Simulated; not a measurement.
# Fe2Cr4O8, PBEsol: a self-consistent calculation at fixed positions

Program: an electronic-structure code (development build), plane waves with its own PAW datasets. The cell is a known structure type with other elements put in, at an estimated volume. It was generated, and needn't be a real material.

## Input

Lengths are in Å, energies in eV and positions fractional. Keys for the starting density, mixing and convergence are left out.

```yaml
crystal:
  lattice:
    - [0.0, 4.21338709, 4.21338709]
    - [4.21338709, 0.0, 4.21338709]
    - [4.21338709, 4.21338709, 0.0]
  atoms:
    - { symbol: Fe, position: [0.0, 0.0, 0.0] }
    - { symbol: Fe, position: [0.25, 0.25, 0.25] }
    - { symbol: Cr, position: [0.625, 0.625, 0.625] }
    - { symbol: Cr, position: [0.125, 0.625, 0.625] }
    - { symbol: Cr, position: [0.625, 0.625, 0.125] }
    - { symbol: Cr, position: [0.625, 0.125, 0.625] }
    - { symbol: O, position: [0.389, 0.389, 0.389] }
    - { symbol: O, position: [0.417, 0.861, 0.861] }
    - { symbol: O, position: [0.389, 0.389, 0.833] }
    - { symbol: O, position: [0.861, 0.417, 0.861] }
    - { symbol: O, position: [0.833, 0.389, 0.389] }
    - { symbol: O, position: [0.861, 0.861, 0.861] }
    - { symbol: O, position: [0.389, 0.833, 0.389] }
    - { symbol: O, position: [0.861, 0.861, 0.417] }
kpoints:
  mp_grid: { grid: [4, 4, 4], shift: [0.0, 0.0, 0.0] }
magnetization:
  spin_polarized: false
scf:
  occupations: { method: methfessel_paxton, width: 0.0269 }
  lower_state_search: "off"
hamiltonian:
  pseudopotentials: { kind: paw }
  xc: pbesol
basis:
  ecutwfc: 420
```

## Result

- Free energy: -26777.1648 eV per cell, -1912.6546 eV per atom (its zero depends on the PAW datasets)
- Energy extrapolated to zero smearing: -26777.1640 eV per cell
- Valence electrons: 136
- k-points at the start of the run: 8
- Spin: not polarised

Electrons near each atom are the smooth valence density's integral over a sphere (radii in Å: Fe 1.40, Cr 1.40, O 0.95). The spheres may overlap, only waves up to 11 Å⁻¹ are summed, and the values aren't ionic charges.

| Atom | Electrons |
|---|---|
| Fe 1 | 15.62 |
| Fe 2 | 15.62 |
| Cr 3 | 14.12 |
| Cr 4 | 14.12 |
| Cr 5 | 14.12 |
| Cr 6 | 14.12 |
| O 7 | 5.68 |
| O 8 | 5.68 |
| O 9 | 5.68 |
| O 10 | 5.68 |
| O 11 | 5.68 |
| O 12 | 5.68 |
| O 13 | 5.68 |
| O 14 | 5.68 |

Long-wave Fourier components of the smooth valence density, as its integral over the cell times exp(-iG·r), in electrons:

| h k l | d, Å | Re | Im |
|---|---|---|---|
| 0 1 0 | 4.865 | -6.69 | 6.69 |
| 1 0 0 | 4.865 | -6.69 | 6.69 |
| 1 1 1 | 4.865 | -6.69 | -6.69 |
| 0 0 1 | 4.865 | -6.69 | 6.69 |
| 1 2 1 | 2.979 | 23.7 | 0.00 |
| 2 1 1 | 2.979 | 23.7 | 0.00 |
| 0 1 -1 | 2.979 | 23.7 | 0.00 |
| 1 0 -1 | 2.979 | 23.7 | 0.00 |
| 1 1 2 | 2.979 | 23.7 | 0.00 |
| 1 -1 0 | 2.979 | 23.7 | 0.00 |
| 0 1 2 | 2.541 | 21.0 | 21.0 |
| 0 2 1 | 2.541 | 21.0 | 21.0 |
| 1 0 2 | 2.541 | 21.0 | 21.0 |
| 1 1 -1 | 2.541 | 21.0 | -21.0 |

This state isn't known to be the ground state.
